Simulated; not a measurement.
# Ni2Cd4, PBE0: a self-consistent calculation at fixed positions

Program: an electronic-structure code (development build), plane waves with its own PAW datasets. The cell is a known structure type with other elements put in, then strained and with its atoms displaced. It was generated, and needn't be a real material.

## Input

Lengths are in Å, energies in eV and positions fractional. Keys for the starting density, mixing and convergence are left out.

```yaml
crystal:
  lattice:
    - [0.054005, 3.854417, -0.038732]
    - [6.061621, -1.841635, 0.139991]
    - [0.897149, 0.065908, -4.997198]
  atoms:
    - { symbol: Ni, position: [0.238445, 0.465612, 0.669649] }
    - { symbol: Ni, position: [0.77603, 0.540303, 0.375479] }
    - { symbol: Cd, position: [0.429968, 0.804516, 0.249794] }
    - { symbol: Cd, position: [0.513056, 0.16892, 0.702352] }
    - { symbol: Cd, position: [0.21506, 0.314993, 0.20056] }
    - { symbol: Cd, position: [0.830736, 0.655555, 0.812123] }
kpoints:
  mp_grid: { grid: [3, 2, 2], shift: [0, 0, 0] }
magnetization:
  spin_polarized: false
scf:
  occupations: { method: fermi_dirac }
hamiltonian:
  pseudopotentials: { kind: paw }
  xc: pbe0
basis:
  ecutwfc: 420
```

## Result

The hybrid ran on the mesh above. Its free energy and density were then corrected to a 5×3×4 mesh, by adding the change that a PBE run showed between the two meshes.

- Free energy: -44703.8011 eV per cell, -7450.6335 eV per atom (its zero depends on the PAW datasets)
- Valence electrons: 116
- k-points at the start of the run: 8
- Spin: not polarised

Electrons near each atom are the smooth valence density's integral over a sphere (radii in Å: Ni 1.38, Cd 1.40). The spheres may overlap, only waves up to 11 Å⁻¹ are summed, and the values aren't ionic charges.

| Atom | Electrons |
|---|---|
| Ni 1 | 17.98 |
| Ni 2 | 17.96 |
| Cd 3 | 18.76 |
| Cd 4 | 18.77 |
| Cd 5 | 18.77 |
| Cd 6 | 18.90 |

Long-wave Fourier components of the smooth valence density, as its integral over the cell times exp(-iG·r), in electrons:

| h k l | d, Å | Re | Im |
|---|---|---|---|
| 0 1 0 | 6.013 | -34.9 | 0.27 |
| 0 0 1 | 5.013 | -12.7 | 1.55 |
| 0 1 1 | 4.187 | 18.3 | 0.71 |
| 1 0 0 | 3.695 | -14.6 | -6.93 |
| 1 -1 0 | 3.643 | 3.51 | -6.50 |
| 0 1 -1 | 3.584 | 2.58 | 5.97 |
| 1 0 1 | 3.077 | -3.52 | -0.94 |
| 0 2 0 | 3.006 | -7.35 | -6.51 |
| 1 -1 -1 | 2.986 | -11.3 | 5.84 |
| 1 -1 1 | 2.910 | 22.7 | 2.68 |
| 1 0 -1 | 2.882 | 13.3 | -4.66 |
| 1 1 0 | 2.812 | -38.5 | 0.82 |
| 0 2 1 | 2.777 | 12.4 | 13.1 |
| 1 -2 0 | 2.745 | -21.2 | 8.19 |

This state isn't known to be the ground state.
